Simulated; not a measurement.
# Pd2Cu2As2Zn4, PBE: a self-consistent calculation at fixed positions

Program: an electronic-structure code (development build), plane waves with its own PAW datasets. The cell is a known structure type with other elements put in, at an estimated volume. It was generated, and needn't be a real material.

## Input

Lengths are in Å, energies in eV and positions fractional. Keys for the starting density, mixing and convergence are left out.

```yaml
crystal:
  lattice:
    - [3.499199, 0.0, 0.0]
    - [1.7496, -7.395272, 0.0]
    - [0.0, 0.0, -5.451894]
  atoms:
    - { symbol: Pd, position: [0.233, 0.64, 0.75] }
    - { symbol: Pd, position: [0.873, 0.36, 0.25] }
    - { symbol: Cu, position: [0.506, 0.092, 0.751] }
    - { symbol: Cu, position: [0.598, 0.908, 0.251] }
    - { symbol: As, position: [0.282, 0.54, 0.133] }
    - { symbol: As, position: [0.822, 0.46, 0.633] }
    - { symbol: Zn, position: [0.466, 0.168, 0.35] }
    - { symbol: Zn, position: [0.634, 0.832, 0.85] }
    - { symbol: Zn, position: [0.166, 0.768, 0.35] }
    - { symbol: Zn, position: [0.934, 0.232, 0.85] }
kpoints:
  mp_grid: { grid: [5, 3, 4], shift: [0.5, 0.0, 0.0] }
magnetization:
  spin_polarized: false
scf:
  occupations: { method: gaussian, width: 0.0582 }
  lower_state_search: "off"
hamiltonian:
  pseudopotentials: { kind: paw }
  xc: pbe
basis:
  ecutwfc: 420
```

## Result

- Free energy: -50174.0185 eV per cell, -5017.4018 eV per atom (its zero depends on the PAW datasets)
- Energy extrapolated to zero smearing: -50174.0165 eV per cell
- Valence electrons: 152
- k-points at the start of the run: 31
- Spin: not polarised

Electrons near each atom are the smooth valence density's integral over a sphere (radii in Å: Pd 1.40, Cu 1.40, As 1.40, Zn 1.40). The spheres may overlap, only waves up to 11 Å⁻¹ are summed, and the values aren't ionic charges.

| Atom | Electrons |
|---|---|
| Pd 1 | 18.14 |
| Pd 2 | 18.14 |
| Cu 3 | 19.32 |
| Cu 4 | 19.32 |
| As 5 | 14.98 |
| As 6 | 14.98 |
| Zn 7 | 12.08 |
| Zn 8 | 12.08 |
| Zn 9 | 12.30 |
| Zn 10 | 12.30 |

Long-wave Fourier components of the smooth valence density, as its integral over the cell times exp(-iG·r), in electrons:

| h k l | d, Å | Re | Im |
|---|---|---|---|
| 0 1 0 | 7.395 | -4.24 | 0.00 |
| 0 1 1 | 4.388 | 2.29 | 2.51 |
| 0 1 -1 | 4.388 | -2.29 | 2.51 |
| 0 2 0 | 3.698 | -0.17 | 0.00 |
| 1 0 0 | 3.405 | -17.0 | 5.68 |
| 1 1 0 | 3.405 | -17.0 | 5.68 |
| 0 2 1 | 3.060 | 34.0 | -0.39 |
| 0 2 -1 | 3.060 | -34.0 | -0.39 |
| 1 0 1 | 2.888 | -2.18 | -1.48 |
| 1 0 -1 | 2.888 | 0.77 | -1.79 |
| 1 1 1 | 2.888 | 2.18 | 1.49 |
| 1 1 -1 | 2.888 | -0.76 | 1.79 |
| 1 2 0 | 2.853 | -53.4 | 18.1 |
| 1 -1 0 | 2.853 | -53.4 | 18.1 |

This state isn't known to be the ground state.
